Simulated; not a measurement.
# Se6Mo6Au, PBE: a self-consistent calculation at fixed positions

Program: an electronic-structure code (development build), plane waves with its own PAW datasets. The cell is a known structure type with other elements put in, then strained and with its atoms displaced. It was generated, and needn't be a real material.

## Input

Lengths are in Å, energies in eV and positions fractional. Keys for the starting density, mixing and convergence are left out.

```yaml
crystal:
  lattice:
    - [0.022644, 4.31721, -0.043956]
    - [8.296938, -2.115515, -0.021176]
    - [4.220807, 0.098415, -7.688756]
  atoms:
    - { symbol: Se, position: [0.87442, 0.772113, 0.642161] }
    - { symbol: Se, position: [0.105744, 0.232628, 0.350072] }
    - { symbol: Mo, position: [0.69795, 0.430514, 0.689935] }
    - { symbol: Mo, position: [0.291692, 0.565765, 0.314894] }
    - { symbol: Au, position: [0.996843, 0.993933, 0.99973] }
    - { symbol: Mo, position: [0.849427, 0.699499, 0.376947] }
    - { symbol: Mo, position: [0.161706, 0.314186, 0.616788] }
    - { symbol: Se, position: [0.817095, 0.634023, 0.095112] }
    - { symbol: Se, position: [0.180786, 0.363087, 0.90485] }
    - { symbol: Se, position: [0.543573, 0.077544, 0.750864] }
    - { symbol: Se, position: [0.458767, 0.916901, 0.254478] }
    - { symbol: Mo, position: [0.694357, 0.365269, 0.433008] }
    - { symbol: Mo, position: [0.313575, 0.62192, 0.573485] }
kpoints:
  mp_grid: { grid: [4, 3, 3], shift: [0.0, 0.5, 0.5] }
magnetization:
  spin_polarized: false
scf:
  occupations: { method: fermi_dirac }
  lower_state_search: "off"
hamiltonian:
  pseudopotentials: { kind: paw }
  xc: pbe
basis:
  ecutwfc: 420
```

## Result

- Free energy: -75702.9632 eV per cell, -5823.3049 eV per atom (its zero depends on the PAW datasets)
- Energy extrapolated to zero smearing: -75702.9147 eV per cell
- Valence electrons: 199
- k-points at the start of the run: 19
- Spin: not polarised

Electrons near each atom are the smooth valence density's integral over a sphere (radii in Å: Se 1.40, Mo 1.40, Au 1.40). The spheres may overlap, only waves up to 11 Å⁻¹ are summed, and the values aren't ionic charges.

| Atom | Electrons |
|---|---|
| Se 1 | 15.08 |
| Se 2 | 15.08 |
| Mo 3 | 13.20 |
| Mo 4 | 13.21 |
| Au 5 | 17.73 |
| Mo 6 | 13.13 |
| Mo 7 | 13.32 |
| Se 8 | 15.03 |
| Se 9 | 15.05 |
| Se 10 | 15.06 |
| Se 11 | 15.09 |
| Mo 12 | 13.14 |
| Mo 13 | 13.27 |

Long-wave Fourier components of the smooth valence density, as its integral over the cell times exp(-iG·r), in electrons:

| h k l | d, Å | Re | Im |
|---|---|---|---|
| 0 0 1 | 7.666 | -27.3 | -0.14 |
| 0 1 1 | 7.346 | 50.9 | 0.00 |
| 0 1 0 | 7.262 | -21.5 | 0.31 |
| 0 1 2 | 4.380 | 17.6 | 1.87 |
| 0 1 -1 | 4.326 | 6.33 | 0.78 |
| 0 2 1 | 4.154 | 21.0 | 1.42 |
| 1 -1 0 | 4.138 | 20.1 | 2.42 |
| 1 0 0 | 4.137 | 17.5 | 1.32 |
| 1 0 1 | 3.907 | 6.90 | -2.49 |
| 1 -1 -1 | 3.838 | 5.73 | -2.88 |
| 0 0 2 | 3.833 | -7.94 | 0.51 |
| 0 2 2 | 3.673 | -13.3 | -0.27 |
| 0 2 0 | 3.631 | -2.21 | 3.54 |
| 1 -1 1 | 3.473 | 16.0 | -0.66 |

This state isn't known to be the ground state.
